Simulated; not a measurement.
# FeS2Li, r2SCANh: a self-consistent calculation at fixed positions

Program: an electronic-structure code (development build), plane waves with its own PAW datasets. The cell is a known structure type with other elements put in, at an estimated volume. It was generated, and needn't be a real material.

## Input

Lengths are in Å, energies in eV and positions fractional. Keys for the starting density, mixing and convergence are left out.

```yaml
crystal:
  lattice:
    - [3.357152, 0.0, 0.0]
    - [-1.678576, 2.907381, 0.0]
    - [0.0, 0.0, 5.614036]
  atoms:
    - { symbol: Fe, position: [0.0, 0.0, 0.0], spin: 4.0 }
    - { symbol: S, position: [0.3333, 0.6667, 0.25] }
    - { symbol: S, position: [0.6667, 0.3333, 0.75] }
    - { symbol: Li, position: [0.0, 0.0, 0.5] }
kpoints:
  mp_grid: { grid: [4, 4, 2], shift: [0, 0, 0] }
magnetization:
  spin_polarized: true
scf:
  occupations: { method: fermi_dirac }
hamiltonian:
  pseudopotentials: { kind: paw }
  xc: r2scanh
basis:
  ecutwfc: 500
```

## Result

The hybrid ran on the mesh above. Its free energy and density were then corrected to a 6×6×3 mesh, by adding the change that an r2SCAN run showed between the two meshes.

- Free energy: -6504.6561 eV per cell, -1626.1640 eV per atom (its zero depends on the PAW datasets)
- Valence electrons: 31
- k-points at the start of the run: 14
- Spin: collinear
- Total spin moment of the cell: about 5.0 μB

Electrons near each atom are the smooth valence density's integral over a sphere (radii in Å: Fe 1.40, S 1.32, Li 1.40). The spheres may overlap, only waves up to 11 Å⁻¹ are summed, and the values aren't ionic charges. The spin moments are the program's own, from other spheres that don't overlap.

| Atom | Electrons | Spin moment, μB |
|---|---|---|
| Fe 1 | 15.46 | 3.81 |
| S 2 | 5.57 | 0.26 |
| S 3 | 5.57 | 0.26 |
| Li 4 | 3.33 | 0.03 |

Long-wave Fourier components of the smooth valence density, as its integral over the cell times exp(-iG·r), in electrons:

| h k l | d, Å | Re | Im |
|---|---|---|---|
| 0 0 1 | 5.614 | 11.6 | 0.00 |
| 0 1 0 | 2.907 | 10.3 | 0.00 |
| 1 0 0 | 2.907 | 10.3 | 0.00 |
| 1 -1 0 | 2.907 | 10.3 | 0.00 |
| 0 0 2 | 2.807 | 7.84 | 0.00 |
| 0 1 1 | 2.582 | 11.9 | 0.00 |
| 0 1 -1 | 2.582 | 5.08 | 0.00 |
| 1 0 1 | 2.582 | 5.08 | 0.00 |
| 1 0 -1 | 2.582 | 11.9 | 0.00 |
| 1 -1 1 | 2.582 | 11.9 | 0.00 |
| 1 -1 -1 | 2.582 | 5.08 | 0.00 |
| 0 1 2 | 2.019 | 10.8 | 0.00 |
| 0 1 -2 | 2.019 | 10.7 | 0.00 |
| 1 0 2 | 2.019 | 10.7 | 0.00 |

This state isn't known to be the ground state. A hybrid can settle in a wrong state on a partly filled d or f shell, so these values are doubtful.
